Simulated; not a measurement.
# SrO6GeTe, a composed functional: a self-consistent calculation at fixed positions

Program: an electronic-structure code (development build), plane waves with its own PAW datasets. The cell matches entry 1522217 of the Crystallography Open Database, at 1.046 times its volume per atom.

## Input

Lengths are in Å, energies in eV and positions fractional. Keys for the starting density, mixing and convergence are left out.

```yaml
crystal:
  lattice:
    - [2.570757, 4.452681, 0.0]
    - [-2.570757, 4.452681, 0.0]
    - [0.0, 0.0, 5.484858]
  atoms:
    - { symbol: Sr, position: [0.0, 0.0, 0.0] }
    - { symbol: O, position: [0.38, 0.625, 0.3111] }
    - { symbol: O, position: [0.995, 0.38, 0.3111] }
    - { symbol: O, position: [0.625, 0.995, 0.3111] }
    - { symbol: O, position: [0.995, 0.625, 0.6889] }
    - { symbol: O, position: [0.625, 0.38, 0.6889] }
    - { symbol: O, position: [0.38, 0.995, 0.6889] }
    - { symbol: Ge, position: [0.6667, 0.6666, 0.5] }
    - { symbol: Te, position: [0.3333, 0.3334, 0.5] }
kpoints:
  mp_grid: { grid: [3, 3, 2], shift: [0, 0, 0] }
magnetization:
  spin_polarized: false
scf:
  occupations: { method: methfessel_paxton, width: 0.0231 }
hamiltonian:
  pseudopotentials: { kind: paw }
  xc:
    exchange: pbe
    correlation: pbe
    exx: { coeff: 0.228, omega: 0.246 }
basis:
  ecutwfc: 420
```

## Result

The hybrid ran on the mesh above. Its free energy and density were then corrected to a 4×4×4 mesh, by adding the change that a PBE run showed between the two meshes.

- Free energy: -18230.7760 eV per cell, -2025.6418 eV per atom (its zero depends on the PAW datasets)
- Valence electrons: 76
- k-points at the start of the run: 8
- Spin: not polarised

Electrons near each atom are the smooth valence density's integral over a sphere (radii in Å: Sr 1.40, O 0.95, Ge 1.40, Te 1.40). The spheres may overlap, only waves up to 11 Å⁻¹ are summed, and the values aren't ionic charges.

| Atom | Electrons |
|---|---|
| Sr 1 | 7.97 |
| O 2 | 5.81 |
| O 3 | 5.81 |
| O 4 | 5.81 |
| O 5 | 5.81 |
| O 6 | 5.81 |
| O 7 | 5.81 |
| Ge 8 | 14.45 |
| Te 9 | 15.26 |

Long-wave Fourier components of the smooth valence density, as its integral over the cell times exp(-iG·r), in electrons:

| h k l | d, Å | Re | Im |
|---|---|---|---|
| 0 0 1 | 5.485 | -30.0 | 0.00 |
| 0 1 0 | 4.453 | -9.52 | 0.12 |
| 1 0 0 | 4.453 | -9.51 | 0.12 |
| 1 1 0 | 4.453 | -9.51 | -0.12 |
| 0 1 1 | 3.457 | 17.1 | -0.21 |
| 0 1 -1 | 3.457 | 17.1 | -0.21 |
| 1 0 1 | 3.457 | 17.1 | -0.21 |
| 1 0 -1 | 3.457 | 17.1 | -0.21 |
| 1 1 1 | 3.457 | 17.1 | 0.21 |
| 1 1 -1 | 3.457 | 17.1 | 0.21 |
| 0 0 2 | 2.742 | 3.32 | 0.00 |
| 1 -1 0 | 2.571 | 9.06 | 0.00 |
| 1 2 0 | 2.571 | 9.06 | 0.00 |
| 2 1 0 | 2.571 | 9.06 | 0.00 |

This state isn't known to be the ground state.
